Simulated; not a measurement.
# CSH4, a composed functional: a self-consistent calculation at fixed positions

Program: an electronic-structure code (development build), plane waves with its own PAW datasets. The system is an isolated atom, molecule or cluster in a periodic box.

## Input

Lengths are in Å, energies in eV and positions fractional. Keys for the starting density, mixing and convergence are left out.

```yaml
crystal:
  lattice:
    - [11.90849, 0.0, 0.0]
    - [0.0, 13.211981, 0.0]
    - [0.0, 0.0, 11.694332]
  atoms:
    - { symbol: C, position: [0.487448201, 0.444617864, 0.484650131] }
    - { symbol: S, position: [0.421091469, 0.553465403, 0.428802888] }
    - { symbol: H, position: [0.578908531, 0.448402942, 0.465336957] }
    - { symbol: H, position: [0.471020617, 0.443376564, 0.571197112] }
    - { symbol: H, position: [0.454882085, 0.379546653, 0.443474478] }
    - { symbol: H, position: [0.486703402, 0.620453347, 0.478351272] }
kpoints:
  mp_grid: { grid: [1, 1, 1], shift: [0.0, 0.0, 0.0] }
magnetization:
  spin_polarized: false
scf:
  occupations: { method: fermi_dirac, width: 0.0595 }
  lower_state_search: "off"
hamiltonian:
  pseudopotentials: { kind: paw }
  xc: { exchange: { rpw86: 0.68, pbe: 0.32 }, correlation: lda }
basis:
  ecutwfc: 420
```

## Result

- Free energy: -1254.6903 eV per cell, -209.1150 eV per atom (its zero depends on the PAW datasets)
- Energy extrapolated to zero smearing: -1254.6903 eV per cell
- Valence electrons: 14
- k-points at the start of the run: 1
- Spin: not polarised

Electrons near each atom are the smooth valence density's integral over a sphere (radii in Å: C 1.06, S 1.32, H 0.66). The spheres may overlap, only waves up to 11 Å⁻¹ are summed, and the values aren't ionic charges.

| Atom | Electrons |
|---|---|
| C 1 | 4.64 |
| S 2 | 5.75 |
| H 3 | 0.86 |
| H 4 | 0.97 |
| H 5 | 0.92 |
| H 6 | 0.81 |

Long-wave Fourier components of the smooth valence density, as its integral over the cell times exp(-iG·r), in electrons:

| h k l | d, Å | Re | Im |
|---|---|---|---|
| 0 1 0 | 13.212 | -12.4 | -0.01 |
| 1 0 0 | 11.909 | -12.5 | -3.16 |
| 0 0 1 | 11.694 | -12.6 | -3.14 |
| 1 1 0 | 8.846 | 11.8 | 3.01 |
| 1 -1 0 | 8.846 | 10.3 | 2.56 |
| 0 1 1 | 8.757 | 11.8 | 2.95 |
| 0 1 -1 | 8.757 | 10.5 | -2.58 |
| 1 0 1 | 8.344 | 10.2 | 5.39 |
| 1 0 -1 | 8.344 | 12.4 | 0.03 |
| 1 1 1 | 7.055 | -10.2 | -5.44 |
| 1 1 -1 | 7.055 | -11.1 | -0.05 |
| 1 -1 1 | 7.055 | -7.85 | -4.02 |
| 1 -1 -1 | 7.055 | -10.8 | -0.02 |
| 0 2 0 | 6.606 | 8.29 | 0.16 |

This state isn't known to be the ground state.
